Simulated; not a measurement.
# F6FeNb, r2SCAN +U: a self-consistent calculation at fixed positions

Program: an electronic-structure code (development build), plane waves with its own PAW datasets. The cell matches entry 1000244 of the Crystallography Open Database, at 1.031 times its volume per atom.

## Input

Lengths are in Å, energies in eV and positions fractional. Keys for the starting density, mixing and convergence are left out.

```yaml
crystal:
  lattice:
    - [2.72465575, 1.5730793, 4.76340459]
    - [-2.72465575, 1.5730793, 4.76340459]
    - [0.0, -3.14615861, 4.76340459]
  atoms:
    - { symbol: F, position: [0.3557, 0.1713, 0.7379] }
    - { symbol: F, position: [0.7379, 0.3557, 0.1713] }
    - { symbol: F, position: [0.1713, 0.7379, 0.3557] }
    - { symbol: F, position: [0.6443, 0.8287, 0.2621] }
    - { symbol: F, position: [0.2621, 0.6443, 0.8287] }
    - { symbol: F, position: [0.8287, 0.2621, 0.6443] }
    - { symbol: Fe, position: [0.0, 0.0, 0.0] }
    - { symbol: Nb, position: [0.5, 0.5, 0.5] }
kpoints:
  mp_grid: { grid: [4, 4, 4], shift: [0.5, 0.5, 0.5] }
magnetization:
  spin_polarized: true
scf:
  occupations: { method: fermi_dirac }
hamiltonian:
  pseudopotentials: { kind: paw }
  xc: r2scan
  hubbard:
    projectors: all-electron-ortho-atomic
    sites:
      - { species: Fe, l: d, u: 5.57, j: 0.52 }
      - { species: Nb, l: d, u: 1.6, j: 0.56 }
basis:
  ecutwfc: 500
```

## Result

- Free energy: -13912.2829 eV per cell, -1739.0354 eV per atom (its zero depends on the PAW datasets)
- Energy extrapolated to zero smearing: -13912.2813 eV per cell
- Valence electrons: 71
- k-points at the start of the run: 32 (the crystal's symmetry wasn't imposed)
- Spin: collinear
- Total spin moment of the cell: about 3.0 μB

Electrons near each atom are the smooth valence density's integral over a sphere (radii in Å: F 0.96, Fe 1.40, Nb 1.40). The spheres may overlap, only waves up to 11 Å⁻¹ are summed, and the values aren't ionic charges. The spin moments are the program's own, from other spheres that don't overlap.

| Atom | Electrons | Spin moment, μB |
|---|---|---|
| F 1 | 6.79 | 0.00 |
| F 2 | 6.80 | -0.01 |
| F 3 | 6.79 | 0.00 |
| F 4 | 6.79 | 0.00 |
| F 5 | 6.80 | -0.01 |
| F 6 | 6.79 | 0.00 |
| Fe 7 | 14.91 | 3.57 |
| Nb 8 | 12.15 | -0.46 |

Long-wave Fourier components of the smooth valence density, as its integral over the cell times exp(-iG·r), in electrons:

| h k l | d, Å | Re | Im |
|---|---|---|---|
| 1 1 1 | 4.763 | 0.43 | 0.00 |
| 0 1 0 | 4.481 | 1.37 | 0.00 |
| 1 0 0 | 4.481 | 1.33 | 0.00 |
| 0 0 1 | 4.481 | 1.39 | 0.00 |
| 0 1 1 | 3.938 | 29.3 | 0.00 |
| 1 0 1 | 3.938 | 29.3 | 0.00 |
| 1 1 0 | 3.938 | 29.3 | 0.00 |
| 1 2 1 | 2.848 | 10.3 | 0.00 |
| 2 1 1 | 2.848 | 10.4 | 0.00 |
| 1 1 2 | 2.848 | 10.3 | 0.00 |
| 1 -1 0 | 2.725 | 3.57 | 0.00 |
| 0 1 -1 | 2.725 | 3.49 | 0.00 |
| 1 0 -1 | 2.725 | 3.60 | 0.00 |
| 1 2 2 | 2.445 | 5.82 | 0.00 |

This state isn't known to be the ground state.
